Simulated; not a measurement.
# Ir2Tm2, PBE +U: a self-consistent calculation at fixed positions

Program: an electronic-structure code (development build), plane waves with its own PAW datasets. The cell matches entry 2310187 of the Crystallography Open Database, at 0.979 times its volume per atom.

## Input

Lengths are in Å, energies in eV and positions fractional. Keys for the starting density, mixing and convergence are left out.

```yaml
crystal:
  lattice:
    - [3.32891934, 3.32891934, 0.0]
    - [3.32891934, -3.32891934, 0.0]
    - [0.0, 0.0, 3.32891934]
  atoms:
    - { symbol: Ir, position: [0.0, 0.0, 0.0], spin: 1.0 }
    - { symbol: Ir, position: [0.5, 0.5, 0.0], spin: 1.0 }
    - { symbol: Tm, position: [0.0, 0.5, 0.5], spin: 2.0 }
    - { symbol: Tm, position: [0.5, 0.0, 0.5], spin: 2.0 }
kpoints:
  mp_grid: { grid: [4, 4, 5], shift: [0.5, 0.5, 0.5] }
magnetization:
  spin_polarized: true
scf:
  occupations: { method: fermi_dirac }
hamiltonian:
  pseudopotentials: { kind: paw }
  xc: pbe
  hubbard:
    projectors: all-electron-ortho-atomic
    sites:
      - { species: Ir, l: d, u_eff: 3.52 }
      - { species: Tm, l: f, u_eff: 2.92 }
basis:
  ecutwfc: 420
```

## Result

- Free energy: -49689.7306 eV per cell, -12422.4327 eV per atom (its zero depends on the PAW datasets)
- Energy extrapolated to zero smearing: -49689.6423 eV per cell
- Valence electrons: 80
- k-points at the start of the run: 40 (the crystal's symmetry wasn't imposed)
- Spin: collinear
- Total spin moment of the cell: about 3.9 μB

Electrons near each atom are the smooth valence density's integral over a sphere (radii in Å: Ir 1.40, Tm 1.40). The spheres may overlap, only waves up to 11 Å⁻¹ are summed, and the values aren't ionic charges. The spin moments are the program's own, from other spheres that don't overlap.

| Atom | Electrons | Spin moment, μB |
|---|---|---|
| Ir 1 | 16.01 | 0.30 |
| Ir 2 | 16.01 | 0.30 |
| Tm 3 | 20.99 | 1.66 |
| Tm 4 | 20.99 | 1.66 |

Long-wave Fourier components of the smooth valence density, as its integral over the cell times exp(-iG·r), in electrons:

| h k l | d, Å | Re | Im |
|---|---|---|---|
| 0 0 1 | 3.329 | -11.2 | 0.00 |
| 1 1 0 | 3.329 | -11.1 | 0.00 |
| 1 -1 0 | 3.329 | -11.1 | 0.00 |
| 0 2 0 | 2.354 | 41.5 | 0.00 |
| 1 1 1 | 2.354 | 41.5 | 0.00 |
| 1 1 -1 | 2.354 | 41.5 | 0.00 |
| 1 -1 1 | 2.354 | 41.5 | 0.00 |
| 1 -1 -1 | 2.354 | 41.5 | 0.00 |
| 2 0 0 | 2.354 | 41.5 | 0.00 |
| 0 2 1 | 1.922 | -11.7 | 0.00 |
| 0 2 -1 | 1.922 | -11.7 | 0.00 |
| 2 0 1 | 1.922 | -11.7 | 0.00 |
| 2 0 -1 | 1.922 | -11.7 | 0.00 |
| 0 0 2 | 1.665 | 26.2 | 0.00 |

This state isn't known to be the ground state. An open f shell has many self-consistent states, and a run often ends in a higher one.
